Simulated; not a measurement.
# Dy2Cs2Cd2Se6, PBE: a self-consistent calculation at fixed positions

Program: an electronic-structure code (development build), plane waves with its own PAW datasets. The cell is strained, with displaced atoms. It was generated, and needn't be a real material.

## Input

Lengths are in Å, energies in eV and positions fractional. Keys for the starting density, mixing and convergence are left out.

```yaml
crystal:
  lattice:
    - [4.276762, 0.175664, 0.058701]
    - [1.810661, -7.887947, -0.058582]
    - [-0.153367, -0.123146, -10.691883]
  atoms:
    - { symbol: Dy, position: [0.99737, 0.002625, 0.004095] }
    - { symbol: Dy, position: [0.991865, 0.00299, 0.498351] }
    - { symbol: Cs, position: [0.749362, 0.522009, 0.75129] }
    - { symbol: Cs, position: [0.259457, 0.48398, 0.2452] }
    - { symbol: Cd, position: [0.463033, 0.081582, 0.743206] }
    - { symbol: Cd, position: [0.542596, 0.909897, 0.247312] }
    - { symbol: Se, position: [0.361865, 0.234286, 0.951846] }
    - { symbol: Se, position: [0.625969, 0.7594, 0.450246] }
    - { symbol: Se, position: [0.62763, 0.74895, 0.049052] }
    - { symbol: Se, position: [0.362945, 0.236401, 0.550207] }
    - { symbol: Se, position: [0.04883, 0.875451, 0.74662] }
    - { symbol: Se, position: [0.916966, 0.122581, 0.24442] }
kpoints:
  mp_grid: { grid: [4, 3, 2], shift: [0.0, 0.0, 0.5] }
magnetization:
  spin_polarized: false
scf:
  occupations: { method: fermi_dirac }
  lower_state_search: "off"
hamiltonian:
  pseudopotentials: { kind: paw }
  xc: pbe
basis:
  ecutwfc: 420
```

## Result

- Free energy: -81883.0593 eV per cell, -6823.5883 eV per atom (its zero depends on the PAW datasets)
- Energy extrapolated to zero smearing: -81882.2719 eV per cell
- Valence electrons: 194
- k-points at the start of the run: 12
- Spin: not polarised

Electrons near each atom are the smooth valence density's integral over a sphere (radii in Å: Dy 1.40, Cs 1.40, Cd 1.40, Se 1.40). The spheres may overlap, only waves up to 11 Å⁻¹ are summed, and the values aren't ionic charges.

| Atom | Electrons |
|---|---|
| Dy 1 | 17.89 |
| Dy 2 | 17.90 |
| Cs 3 | 6.70 |
| Cs 4 | 6.70 |
| Cd 5 | 18.93 |
| Cd 6 | 18.93 |
| Se 7 | 15.09 |
| Se 8 | 15.11 |
| Se 9 | 15.07 |
| Se 10 | 15.16 |
| Se 11 | 15.10 |
| Se 12 | 15.13 |

Long-wave Fourier components of the smooth valence density, as the integral over the cell of the density times exp(-iG·r), in electrons:

| h k l | d, Å | Re | Im |
|---|---|---|---|
| 0 0 1 | 10.687 | 0.11 | -0.74 |
| 0 1 0 | 7.954 | 79.0 | 0.74 |
| 0 1 1 | 6.446 | 13.0 | 0.34 |
| 0 1 -1 | 6.318 | -15.4 | -0.35 |
| 0 0 2 | 5.343 | 4.64 | -4.63 |
| 0 1 2 | 4.479 | -3.70 | -4.06 |
| 0 1 -2 | 4.393 | -1.72 | 0.80 |
| 1 0 0 | 4.206 | -12.2 | 2.95 |
| 1 1 0 | 4.038 | -17.0 | 0.31 |
| 0 2 0 | 3.977 | 3.56 | -3.93 |
| 1 0 -1 | 3.957 | -19.5 | -1.20 |
| 1 0 1 | 3.872 | 20.7 | 1.02 |
| 1 1 -1 | 3.802 | 19.2 | 1.09 |
| 0 2 1 | 3.753 | 5.60 | -1.04 |

This state isn't known to be the ground state. Spin polarisation was switched off, and a magnetic state may lie much lower.
